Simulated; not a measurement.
# Li2Co2F8, a composed functional: a self-consistent calculation at fixed positions

Program: an electronic-structure code (development build), plane waves with its own PAW datasets. The cell matches entry 1000261 of the Crystallography Open Database, at 1.035 times its volume per atom.

## Input

Lengths are in Å, energies in eV and positions fractional. Keys for the starting density, mixing and convergence are left out.

```yaml
crystal:
  lattice:
    - [5.492001, 0.0, 0.0]
    - [0.0, 4.699598, 0.0]
    - [-2.299791, 0.0, 5.106784]
  atoms:
    - { symbol: Li, position: [0.5, 0.5, 0.0] }
    - { symbol: Li, position: [0.5, 0.0, 0.5] }
    - { symbol: Co, position: [0.0, 0.0, 0.0] }
    - { symbol: Co, position: [0.0, 0.5, 0.5] }
    - { symbol: F, position: [0.8532, 0.7924, 0.6668] }
    - { symbol: F, position: [0.1468, 0.2924, 0.8332] }
    - { symbol: F, position: [0.1468, 0.2076, 0.3332] }
    - { symbol: F, position: [0.8532, 0.7076, 0.1668] }
    - { symbol: F, position: [0.3249, 0.6844, 0.6239] }
    - { symbol: F, position: [0.6751, 0.1844, 0.8761] }
    - { symbol: F, position: [0.6751, 0.3156, 0.3761] }
    - { symbol: F, position: [0.3249, 0.8156, 0.1239] }
kpoints:
  mp_grid: { grid: [4, 4, 4], shift: [0.0, 0.0, 0.5] }
magnetization:
  spin_polarized: false
scf:
  occupations: { method: fermi_dirac }
  lower_state_search: "off"
hamiltonian:
  pseudopotentials: { kind: paw }
  xc:
    exchange: { pbe: { weight: 1.0, kappa: 0.935, mu: 0.1848 } }
    correlation: { pbe: { weight: 1.0, beta: 0.0724 } }
basis:
  ecutwfc: 420
```

## Result

- Free energy: -17078.0066 eV per cell, -1423.1672 eV per atom (its zero depends on the PAW datasets)
- Energy extrapolated to zero smearing: -17077.8981 eV per cell
- Valence electrons: 96
- k-points at the start of the run: 24
- Spin: not polarised

Electrons near each atom are the smooth valence density's integral over a sphere (radii in Å: Li 1.40, Co 1.39, F 0.96). The spheres may overlap, only waves up to 11 Å⁻¹ are summed, and the values aren't ionic charges.

| Atom | Electrons |
|---|---|
| Li 1 | 3.22 |
| Li 2 | 3.22 |
| Co 3 | 17.22 |
| Co 4 | 17.22 |
| F 5 | 6.66 |
| F 6 | 6.66 |
| F 7 | 6.66 |
| F 8 | 6.66 |
| F 9 | 6.69 |
| F 10 | 6.69 |
| F 11 | 6.69 |
| F 12 | 6.69 |

Long-wave Fourier components of the smooth valence density, as its integral over the cell times exp(-iG·r), in electrons:

| h k l | d, Å | Re | Im |
|---|---|---|---|
| 1 0 0 | 5.008 | 28.6 | 0.00 |
| 0 1 1 | 3.458 | 25.9 | 0.00 |
| 0 1 -1 | 3.458 | 25.9 | 0.00 |
| 1 1 0 | 3.427 | 1.34 | 0.00 |
| 1 -1 0 | 3.427 | -1.34 | 0.00 |
| 1 1 -1 | 3.308 | 34.6 | 0.00 |
| 1 -1 -1 | 3.308 | 34.6 | 0.00 |
| 1 0 -2 | 2.784 | 18.1 | 0.00 |
| 0 0 2 | 2.553 | 16.5 | 0.00 |
| 1 1 1 | 2.535 | 13.3 | 0.00 |
| 1 -1 1 | 2.535 | 13.3 | 0.00 |
| 2 0 0 | 2.504 | 8.90 | 0.00 |
| 1 1 -2 | 2.395 | 5.84 | 0.00 |
| 1 -1 -2 | 2.395 | -5.84 | 0.00 |

This state isn't known to be the ground state.
